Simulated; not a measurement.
# Se4HgIn2, PBE: a self-consistent calculation at fixed positions

Program: an electronic-structure code (development build), plane waves with its own PAW datasets. The cell is strained, with displaced atoms. It was generated, and needn't be a real material.

## Input

Lengths are in Å, energies in eV and positions fractional. Keys for the starting density, mixing and convergence are left out.

```yaml
crystal:
  lattice:
    - [0.120155, 5.723225, 0.07147]
    - [5.773733, 0.120155, 0.047069]
    - [2.898764, 2.848534, -6.052406]
  atoms:
    - { symbol: Se, position: [0.360675, 0.423642, 0.711547] }
    - { symbol: Se, position: [0.619192, 0.138428, 0.239488] }
    - { symbol: Se, position: [0.920721, 0.906225, 0.702952] }
    - { symbol: Se, position: [0.109125, 0.611422, 0.282215] }
    - { symbol: Hg, position: [0.979892, 0.96007, 0.008848] }
    - { symbol: In, position: [0.719374, 0.278826, 0.520841] }
    - { symbol: In, position: [0.54277, 0.543934, 0.973126] }
kpoints:
  mp_grid: { grid: [4, 4, 3], shift: [0.5, 0.0, 0.5] }
magnetization:
  spin_polarized: false
scf:
  occupations: { method: fermi_dirac }
  lower_state_search: "off"
hamiltonian:
  pseudopotentials: { kind: paw }
  xc: pbe
basis:
  ecutwfc: 420
```

## Result

- Free energy: -46887.6181 eV per cell, -6698.2312 eV per atom (its zero depends on the PAW datasets)
- Energy extrapolated to zero smearing: -46887.6179 eV per cell
- Valence electrons: 110
- k-points at the start of the run: 24
- Spin: not polarised

Electrons near each atom are the smooth valence density's integral over a sphere (radii in Å: Se 1.40, Hg 1.40, In 1.40). The spheres may overlap, only waves up to 11 Å⁻¹ are summed, and the values aren't ionic charges.

| Atom | Electrons |
|---|---|
| Se 1 | 15.06 |
| Se 2 | 15.04 |
| Se 3 | 15.08 |
| Se 4 | 15.05 |
| Hg 5 | 18.68 |
| In 6 | 11.66 |
| In 7 | 11.42 |

Long-wave Fourier components of the smooth valence density, as the integral over the cell of the density times exp(-iG·r), in electrons:

| h k l | d, Å | Re | Im |
|---|---|---|---|
| 0 0 1 | 6.110 | 7.86 | 1.51 |
| 0 1 0 | 5.248 | 1.91 | -3.65 |
| 1 0 0 | 5.228 | 8.48 | 11.7 |
| 0 1 1 | 5.187 | 8.63 | 11.5 |
| 1 0 1 | 5.132 | 7.59 | -2.52 |
| 1 1 1 | 4.148 | 14.1 | 4.63 |
| 1 -1 0 | 3.980 | 14.5 | -3.17 |
| 1 1 0 | 3.478 | 35.0 | 46.6 |
| 1 1 2 | 3.388 | 32.1 | -46.2 |
| 1 0 -1 | 3.356 | 1.04 | -1.38 |
| 0 1 -1 | 3.352 | 10.4 | 12.5 |
| 1 -1 -1 | 3.344 | 29.4 | -43.6 |
| 1 -1 1 | 3.325 | 20.0 | 44.5 |
| 0 1 2 | 3.304 | 0.51 | -9.53 |

This state isn't known to be the ground state.
